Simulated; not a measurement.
# Zr4Mn8, r2SCAN: a self-consistent calculation at fixed positions

Program: an electronic-structure code (development build), plane waves with its own PAW datasets. The cell is a known structure type with other elements put in, then strained and with its atoms displaced. It was generated, and needn't be a real material.

## Input

Lengths are in Å, energies in eV and positions fractional. Keys for the starting density, mixing and convergence are left out.

```yaml
crystal:
  lattice:
    - [4.783391, 0.021032, 0.091965]
    - [-2.373481, 4.122526, -0.056124]
    - [0.151214, -0.019253, 7.957882]
  atoms:
    - { symbol: Zr, position: [0.347246, 0.680497, 0.058616] }
    - { symbol: Zr, position: [0.680244, 0.353181, 0.582725] }
    - { symbol: Zr, position: [0.339883, 0.654107, 0.435099] }
    - { symbol: Zr, position: [0.659031, 0.332853, 0.935422] }
    - { symbol: Mn, position: [0.814982, 0.657165, 0.256376] }
    - { symbol: Mn, position: [0.173642, 0.827775, 0.749198] }
    - { symbol: Mn, position: [0.312799, 0.155626, 0.257218] }
    - { symbol: Mn, position: [0.171087, 0.32974, 0.7493] }
    - { symbol: Mn, position: [0.821749, 0.17775, 0.250498] }
    - { symbol: Mn, position: [0.657139, 0.835836, 0.740612] }
    - { symbol: Mn, position: [0.998585, 0.008434, 0.00352] }
    - { symbol: Mn, position: [0.987424, 0.986295, 0.500435] }
kpoints:
  mp_grid: { grid: [4, 4, 3], shift: [0.5, 0.0, 0.5] }
magnetization:
  spin_polarized: false
scf:
  occupations: { method: fermi_dirac, width: 0.0202 }
  lower_state_search: "off"
hamiltonian:
  pseudopotentials: { kind: paw }
  xc: r2scan
basis:
  ecutwfc: 500
```

## Result

- Free energy: -48009.5039 eV per cell, -4000.7920 eV per atom (its zero depends on the PAW datasets)
- Energy extrapolated to zero smearing: -48009.4925 eV per cell
- Valence electrons: 168
- k-points at the start of the run: 24
- Spin: not polarised

Electrons near each atom are the smooth valence density's integral over a sphere (radii in Å: Zr 1.40, Mn 1.40). The spheres may overlap, only waves up to 11 Å⁻¹ are summed, and the values aren't ionic charges.

| Atom | Electrons |
|---|---|
| Zr 1 | 10.35 |
| Zr 2 | 10.45 |
| Zr 3 | 10.39 |
| Zr 4 | 10.39 |
| Mn 5 | 15.29 |
| Mn 6 | 15.32 |
| Mn 7 | 15.27 |
| Mn 8 | 15.33 |
| Mn 9 | 15.25 |
| Mn 10 | 15.38 |
| Mn 11 | 15.19 |
| Mn 12 | 15.31 |

Long-wave Fourier components of the smooth valence density, as its integral over the cell times exp(-iG·r), in electrons:

| h k l | d, Å | Re | Im |
|---|---|---|---|
| 0 0 1 | 7.953 | -1.52 | 1.18 |
| 1 0 0 | 4.154 | 17.9 | 1.30 |
| 0 1 0 | 4.133 | 19.2 | 0.58 |
| 1 -1 0 | 4.122 | 20.7 | 1.17 |
| 0 0 2 | 3.977 | -27.6 | -0.75 |
| 1 0 1 | 3.730 | 10.1 | -2.28 |
| 1 -1 1 | 3.714 | -12.0 | -1.26 |
| 0 1 -1 | 3.675 | 11.3 | -1.80 |
| 0 1 1 | 3.660 | -9.23 | -2.72 |
| 1 0 -1 | 3.637 | -11.8 | -0.31 |
| 1 -1 -1 | 3.608 | 8.46 | 1.99 |
| 1 0 2 | 2.918 | 6.30 | 0.38 |
| 1 -1 2 | 2.914 | 5.96 | 2.04 |
| 0 1 -2 | 2.873 | 2.24 | 2.87 |

This state isn't known to be the ground state.
